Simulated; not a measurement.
# CdO, r2SCAN: a self-consistent calculation at fixed positions

Program: an electronic-structure code (development build), plane waves with its own PAW datasets. The cell matches entry 1011003 of the Crystallography Open Database, at 1.022 times its volume per atom.

## Input

Lengths are in Å, energies in eV and positions fractional. Keys for the starting density, mixing and convergence are left out.

```yaml
crystal:
  lattice:
    - [0.0, 2.36666, 2.36666]
    - [2.36666, 0.0, 2.36666]
    - [2.36666, 2.36666, 0.0]
  atoms:
    - { symbol: Cd, position: [0.0, 0.0, 0.0] }
    - { symbol: O, position: [0.5, 0.5, 0.5] }
kpoints:
  mp_grid: { grid: [7, 7, 7], shift: [0.0, 0.0, 0.0] }
magnetization:
  spin_polarized: false
scf:
  occupations: { method: fermi_dirac }
  lower_state_search: "off"
hamiltonian:
  pseudopotentials: { kind: paw }
  xc: r2scan
basis:
  ecutwfc: 500
```

## Result

- Free energy: -8836.6745 eV per cell, -4418.3372 eV per atom (its zero depends on the PAW datasets)
- Energy extrapolated to zero smearing: -8836.6730 eV per cell
- Valence electrons: 26
- k-points at the start of the run: 20
- Spin: not polarised

Electrons near each atom are the smooth valence density's integral over a sphere (radii in Å: Cd 1.40, O 0.95). The spheres may overlap, only waves up to 11 Å⁻¹ are summed, and the values aren't ionic charges.

| Atom | Electrons |
|---|---|
| Cd 1 | 18.66 |
| O 2 | 5.62 |

Long-wave Fourier components of the smooth valence density, as its integral over the cell times exp(-iG·r), in electrons:

| h k l | d, Å | Re | Im |
|---|---|---|---|
| 0 0 1 | 2.733 | 8.39 | 0.00 |
| 0 1 0 | 2.733 | 8.39 | 0.00 |
| 1 0 0 | 2.733 | 8.39 | 0.00 |
| 1 1 1 | 2.733 | 8.39 | 0.00 |
| 0 1 1 | 2.367 | 14.9 | 0.00 |
| 1 0 1 | 2.367 | 14.9 | 0.00 |
| 1 1 0 | 2.367 | 14.9 | 0.00 |
| 0 1 -1 | 1.673 | 9.44 | 0.00 |
| 1 0 -1 | 1.673 | 9.44 | 0.00 |
| 1 1 2 | 1.673 | 9.44 | 0.00 |
| 1 2 1 | 1.673 | 9.44 | 0.00 |
| 1 -1 0 | 1.673 | 9.44 | 0.00 |
| 2 1 1 | 1.673 | 9.44 | 0.00 |
| 0 1 2 | 1.427 | 3.79 | 0.00 |

This state isn't known to be the ground state.
